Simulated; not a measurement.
# TbSi2Co2, r2SCAN: a self-consistent calculation at fixed positions

Program: an electronic-structure code (development build), plane waves with its own PAW datasets. The cell is a known structure type with other elements put in, at an estimated volume. It was generated, and needn't be a real material.

## Input

Lengths are in Å, energies in eV and positions fractional. Keys for the starting density, mixing and convergence are left out.

```yaml
crystal:
  lattice:
    - [0.0, 3.970298, 0.0]
    - [3.970298, 0.0, 0.0]
    - [1.985149, 1.985149, -4.980165]
  atoms:
    - { symbol: Tb, position: [0.0, 0.0, 0.0] }
    - { symbol: Si, position: [0.38, 0.38, 0.24] }
    - { symbol: Si, position: [0.62, 0.62, 0.76] }
    - { symbol: Co, position: [0.75, 0.25, 0.5] }
    - { symbol: Co, position: [0.25, 0.75, 0.5] }
kpoints:
  mp_grid: { grid: [5, 5, 4], shift: [0.0, 0.0, 0.5] }
magnetization:
  spin_polarized: false
scf:
  occupations: { method: cold, width: 0.1137 }
hamiltonian:
  pseudopotentials: { kind: paw }
  xc: r2scan
basis:
  ecutwfc: 500
```

## Result

- Free energy: -21495.6568 eV per cell, -4299.1314 eV per atom (its zero depends on the PAW datasets)
- Energy extrapolated to zero smearing: -21495.6560 eV per cell
- Valence electrons: 61
- k-points at the start of the run: 50 (the crystal's symmetry wasn't imposed)
- Spin: not polarised

Electrons near each atom are the smooth valence density's integral over a sphere (radii in Å: Tb 1.40, Si 1.40, Co 1.39). The spheres may overlap, only waves up to 11 Å⁻¹ are summed, and the values aren't ionic charges.

| Atom | Electrons |
|---|---|
| Tb 1 | 16.78 |
| Si 2 | 3.68 |
| Si 3 | 3.68 |
| Co 4 | 16.82 |
| Co 5 | 16.82 |

Long-wave Fourier components of the smooth valence density, as its integral over the cell times exp(-iG·r), in electrons:

| h k l | d, Å | Re | Im |
|---|---|---|---|
| 0 0 1 | 4.980 | -14.6 | 0.00 |
| 0 1 0 | 3.688 | 10.8 | 0.00 |
| 1 0 0 | 3.688 | 10.8 | 0.00 |
| 0 1 1 | 3.688 | 10.8 | 0.00 |
| 1 0 1 | 3.688 | 10.8 | 0.00 |
| 1 1 1 | 2.807 | -11.7 | 0.00 |
| 1 -1 0 | 2.807 | -11.7 | 0.00 |
| 0 1 2 | 2.547 | 10.8 | 0.00 |
| 0 1 -1 | 2.547 | 10.8 | 0.00 |
| 1 0 2 | 2.547 | 10.8 | 0.00 |
| 1 0 -1 | 2.547 | 10.8 | 0.00 |
| 0 0 2 | 2.490 | 31.2 | 0.00 |
| 1 1 0 | 2.446 | 32.0 | 0.00 |
| 1 1 2 | 2.446 | 32.0 | 0.00 |

This state isn't known to be the ground state.
